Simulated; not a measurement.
# Cs2TlCl6Na, PBE: a self-consistent calculation at fixed positions

Program: an electronic-structure code (development build), plane waves with its own PAW datasets. The cell is a known structure type with other elements put in, at an estimated volume. It was generated, and needn't be a real material.

## Input

Lengths are in Å, energies in eV and positions fractional. Keys for the starting density, mixing and convergence are left out.

```yaml
crystal:
  lattice:
    - [0.0, 5.454387, 5.454387]
    - [5.454387, 0.0, 5.454387]
    - [5.454387, 5.454387, 0.0]
  atoms:
    - { symbol: Cs, position: [0.25, 0.25, 0.25] }
    - { symbol: Cs, position: [0.75, 0.75, 0.75] }
    - { symbol: Tl, position: [0.0, 0.0, 0.0] }
    - { symbol: Cl, position: [0.7561, 0.2439, 0.2439] }
    - { symbol: Cl, position: [0.2439, 0.7561, 0.2439] }
    - { symbol: Cl, position: [0.2439, 0.7561, 0.7561] }
    - { symbol: Cl, position: [0.7561, 0.2439, 0.7561] }
    - { symbol: Cl, position: [0.2439, 0.2439, 0.7561] }
    - { symbol: Cl, position: [0.7561, 0.7561, 0.2439] }
    - { symbol: Na, position: [0.5, 0.5, 0.5] }
kpoints:
  mp_grid: { grid: [3, 3, 3], shift: [0.0, 0.0, 0.0] }
magnetization:
  spin_polarized: false
scf:
  occupations: { method: fermi_dirac }
  lower_state_search: "off"
hamiltonian:
  pseudopotentials: { kind: paw }
  xc: pbe
basis:
  ecutwfc: 420
```

## Result

- Free energy: -30763.9663 eV per cell, -3076.3966 eV per atom (its zero depends on the PAW datasets)
- Energy extrapolated to zero smearing: -30763.9662 eV per cell
- Valence electrons: 82
- k-points at the start of the run: 4
- Spin: not polarised

Electrons near each atom are the smooth valence density's integral over a sphere (radii in Å: Cs 1.40, Tl 1.40, Cl 1.28, Na 1.40). The spheres may overlap, only waves up to 11 Å⁻¹ are summed, and the values aren't ionic charges.

| Atom | Electrons |
|---|---|
| Cs 1 | 6.67 |
| Cs 2 | 6.67 |
| Tl 3 | 11.09 |
| Cl 4 | 6.18 |
| Cl 5 | 6.18 |
| Cl 6 | 6.18 |
| Cl 7 | 6.18 |
| Cl 8 | 6.18 |
| Cl 9 | 6.18 |
| Na 10 | 8.24 |

Long-wave Fourier components of the smooth valence density, as its integral over the cell times exp(-iG·r), in electrons:

| h k l | d, Å | Re | Im |
|---|---|---|---|
| 0 0 1 | 6.298 | 4.15 | 0.00 |
| 0 1 0 | 6.298 | 4.15 | 0.00 |
| 1 0 0 | 6.298 | 4.15 | 0.00 |
| 1 1 1 | 6.298 | 4.15 | 0.00 |
| 0 1 1 | 5.454 | 17.4 | 0.00 |
| 1 0 1 | 5.454 | 17.4 | 0.00 |
| 1 1 0 | 5.454 | 17.4 | 0.00 |
| 0 1 -1 | 3.857 | 15.2 | 0.00 |
| 1 0 -1 | 3.857 | 15.2 | 0.00 |
| 1 1 2 | 3.857 | 15.2 | 0.00 |
| 1 -1 0 | 3.857 | 15.2 | 0.00 |
| 1 2 1 | 3.857 | 15.2 | 0.00 |
| 2 1 1 | 3.857 | 15.2 | 0.00 |
| 0 1 2 | 3.289 | 0.30 | 0.00 |

This state isn't known to be the ground state.
